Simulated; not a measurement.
# Ir3LuB2, RPBE +U with spin-orbit coupling: a self-consistent calculation at fixed positions

Program: an electronic-structure code (development build), plane waves with its own PAW datasets. The cell is a known structure type with other elements put in, then strained and with its atoms displaced. It was generated, and needn't be a real material.

## Input

Lengths are in Å, energies in eV and positions fractional. Keys for the starting density, mixing and convergence are left out.

```yaml
crystal:
  lattice:
    - [2.655573, 4.707089, -0.04087]
    - [-2.711114, 4.739156, -0.024745]
    - [-0.008941, -0.021006, 3.01299]
  atoms:
    - { symbol: Ir, position: [0.506281, 0.482508, 0.455392] }
    - { symbol: Ir, position: [0.486833, 0.978603, 0.461177] }
    - { symbol: Ir, position: [0.048538, 0.505959, 0.598456] }
    - { symbol: Lu, position: [0.993905, 0.964158, 0.020716] }
    - { symbol: B, position: [0.35219, 0.313118, 0.00118] }
    - { symbol: B, position: [0.720595, 0.64564, 0.101089] }
kpoints:
  mp_grid: { grid: [4, 4, 6], shift: [0.5, 0.5, 0.0] }
magnetization:
  noncollinear: true
  spin_orbit: true
scf:
  occupations: { method: gaussian, width: 0.0677 }
hamiltonian:
  pseudopotentials: { kind: paw_fr }
  xc: rpbe
  hubbard:
    projectors: all-electron-ortho-atomic
    sites: [{ species: Lu, l: f, u_eff: 4.65 }]
basis:
  ecutwfc: 420
```

## Result

- Free energy: -51018.6935 eV per cell, -8503.1156 eV per atom (its zero depends on the PAW datasets)
- Energy extrapolated to zero smearing: -51018.6905 eV per cell
- Valence electrons: 82
- k-points at the start of the run: 48
- Spin: spinor wavefunctions, with every site's spin moment under 0.01 μB

Electrons near each atom are the smooth valence density's integral over a sphere (radii in Å: Ir 1.40, Lu 1.40, B 1.15). The spheres may overlap, only waves up to 11 Å⁻¹ are summed, and the values aren't ionic charges.

| Atom | Electrons |
|---|---|
| Ir 1 | 16.49 |
| Ir 2 | 16.51 |
| Ir 3 | 16.80 |
| Lu 4 | 23.09 |
| B 5 | 3.80 |
| B 6 | 3.47 |

Eigenvalues of the Hubbard occupation matrices (spin and orbital together):

- Lu 4 4f: 1.00 1.00 1.00 1.00 1.00 1.00 1.00 1.00 1.00 1.00 1.00 1.00 1.00 1.00

Long-wave Fourier components of the smooth valence density, as the integral over the cell of the density times exp(-iG·r), in electrons:

| h k l | d, Å | Re | Im |
|---|---|---|---|
| 1 1 0 | 4.723 | 5.27 | 8.35 |
| 0 1 0 | 4.690 | 4.74 | 5.26 |
| 1 0 0 | 4.642 | 5.22 | -3.45 |
| 0 0 1 | 3.013 | -7.77 | -2.55 |
| 1 2 0 | 2.730 | 7.56 | -0.41 |
| 2 1 0 | 2.701 | 9.87 | 11.8 |
| 1 -1 0 | 2.683 | 9.07 | -2.27 |
| 1 1 -1 | 2.556 | 21.9 | 9.64 |
| 1 0 -1 | 2.541 | 21.9 | -4.19 |
| 0 1 -1 | 2.537 | 19.8 | 8.74 |
| 0 1 1 | 2.533 | 21.3 | -3.48 |
| 1 1 1 | 2.524 | 17.9 | -3.17 |
| 1 0 1 | 2.513 | 25.8 | 9.86 |
| 2 2 0 | 2.361 | 31.9 | 6.87 |

This state isn't known to be the ground state.
